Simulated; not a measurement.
# Sn2In2Sr3, PBE: a self-consistent calculation at fixed positions

Program: an electronic-structure code (development build), plane waves with its own PAW datasets. The cell is a known structure type with other elements put in, then strained and with its atoms displaced. It was generated, and needn't be a real material.

## Input

Lengths are in Å, energies in eV and positions fractional. Keys for the starting density, mixing and convergence are left out.

```yaml
crystal:
  lattice:
    - [0.115968, -0.134777, 5.100726]
    - [4.683097, -0.011888, 0.104732]
    - [2.257212, 10.38555, -2.767811]
  atoms:
    - { symbol: Sn, position: [0.354317, 0.649357, 0.712273] }
    - { symbol: Sn, position: [0.635046, 0.36829, 0.285813] }
    - { symbol: In, position: [0.433522, 0.066359, 0.867791] }
    - { symbol: In, position: [0.562309, 0.946175, 0.120397] }
    - { symbol: Sr, position: [0.003795, 0.499927, 0.995282] }
    - { symbol: Sr, position: [0.190332, 0.821983, 0.360423] }
    - { symbol: Sr, position: [0.803228, 0.178014, 0.636523] }
kpoints:
  mp_grid: { grid: [4, 4, 2], shift: [0.0, 0.5, 0.0] }
magnetization:
  spin_polarized: false
scf:
  occupations: { method: fermi_dirac }
  lower_state_search: "off"
hamiltonian:
  pseudopotentials: { kind: paw }
  xc: pbe
basis:
  ecutwfc: 420
```

## Result

- Free energy: -33880.5015 eV per cell, -4840.0716 eV per atom (its zero depends on the PAW datasets)
- Energy extrapolated to zero smearing: -33880.4615 eV per cell
- Valence electrons: 84
- k-points at the start of the run: 16
- Spin: not polarised

Electrons near each atom are the smooth valence density's integral over a sphere (radii in Å: Sn 1.40, In 1.40, Sr 1.40). The spheres may overlap, only waves up to 11 Å⁻¹ are summed, and the values aren't ionic charges.

| Atom | Electrons |
|---|---|
| Sn 1 | 12.30 |
| Sn 2 | 12.27 |
| In 3 | 11.60 |
| In 4 | 11.57 |
| Sr 5 | 7.97 |
| Sr 6 | 7.98 |
| Sr 7 | 7.99 |

Long-wave Fourier components of the smooth valence density, as its integral over the cell times exp(-iG·r), in electrons:

| h k l | d, Å | Re | Im |
|---|---|---|---|
| 0 0 1 | 10.313 | 8.52 | 0.76 |
| 0 0 2 | 5.157 | -16.0 | 0.11 |
| 1 0 -1 | 5.005 | -18.9 | -0.22 |
| 1 0 0 | 4.884 | -21.3 | -0.79 |
| 0 1 0 | 4.567 | 4.06 | 0.03 |
| 0 1 1 | 4.560 | 3.94 | 0.46 |
| 1 0 -2 | 4.198 | 5.61 | 0.30 |
| 1 0 1 | 3.993 | 5.91 | 0.07 |
| 0 1 -1 | 3.874 | 7.69 | -1.38 |
| 0 1 2 | 3.863 | 7.49 | -1.13 |
| 1 1 0 | 3.525 | 6.82 | 0.39 |
| 0 0 3 | 3.438 | 14.1 | -0.40 |
| 1 1 -1 | 3.376 | -27.3 | 1.09 |
| 1 -1 -1 | 3.371 | 6.46 | 1.62 |

This state isn't known to be the ground state.
